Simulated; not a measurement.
# Ge2Ni2Sm2, a composed functional: a self-consistent calculation at fixed positions

Program: an electronic-structure code (development build), plane waves with its own PAW datasets. The cell is a known structure type with other elements put in, at an estimated volume. It was generated, and needn't be a real material.

## Input

Lengths are in Å, energies in eV and positions fractional. Keys for the starting density, mixing and convergence are left out.

```yaml
crystal:
  lattice:
    - [4.177715, 0.0, 0.0]
    - [0.0, 4.177715, 0.0]
    - [0.0, 0.0, 6.677552]
  atoms:
    - { symbol: Ge, position: [0.25, 0.25, 0.175] }
    - { symbol: Ge, position: [0.75, 0.75, 0.825] }
    - { symbol: Ni, position: [0.75, 0.25, 0.0] }
    - { symbol: Ni, position: [0.25, 0.75, 0.0] }
    - { symbol: Sm, position: [0.25, 0.25, 0.679] }
    - { symbol: Sm, position: [0.75, 0.75, 0.321] }
kpoints:
  mp_grid: { grid: [4, 4, 3], shift: [0.0, 0.0, 0.0] }
magnetization:
  spin_polarized: false
scf:
  occupations: { method: tetrahedron }
hamiltonian:
  pseudopotentials: { kind: paw }
  xc: { exchange: r2scan, correlation: pbe }
basis:
  ecutwfc: 500
```

## Result

- Free energy: -36802.2037 eV per cell, -6133.7006 eV per atom (its zero depends on the PAW datasets)
- Valence electrons: 96
- k-points at the start of the run: 26 (the crystal's symmetry wasn't imposed)
- Spin: not polarised

Electrons near each atom are the smooth valence density's integral over a sphere (radii in Å: Ge 1.40, Ni 1.38, Sm 1.40). The spheres may overlap, only waves up to 11 Å⁻¹ are summed, and the values aren't ionic charges.

| Atom | Electrons |
|---|---|
| Ge 1 | 13.27 |
| Ge 2 | 13.27 |
| Ni 3 | 17.89 |
| Ni 4 | 17.89 |
| Sm 5 | 13.76 |
| Sm 6 | 13.76 |

Long-wave Fourier components of the smooth valence density, as the integral over the cell of the density times exp(-iG·r), in electrons:

| h k l | d, Å | Re | Im |
|---|---|---|---|
| 0 0 1 | 6.678 | 33.7 | 0.00 |
| 0 1 1 | 3.542 | -0.85 | 0.00 |
| 0 1 -1 | 3.542 | 0.85 | 0.00 |
| 1 0 1 | 3.542 | -0.86 | 0.00 |
| 1 0 -1 | 3.542 | 0.86 | 0.00 |
| 0 0 2 | 3.339 | 4.16 | 0.00 |
| 1 1 0 | 2.954 | -9.19 | 0.00 |
| 1 -1 0 | 2.954 | 9.19 | 0.00 |
| 1 1 1 | 2.701 | 24.4 | 0.00 |
| 1 1 -1 | 2.701 | 24.4 | 0.00 |
| 1 -1 1 | 2.701 | -24.4 | 0.00 |
| 1 -1 -1 | 2.701 | -24.4 | 0.00 |
| 0 1 2 | 2.608 | -25.9 | 0.00 |
| 0 1 -2 | 2.608 | 25.9 | 0.00 |

This state isn't known to be the ground state. Spin polarisation was switched off, and a magnetic state may lie much lower.
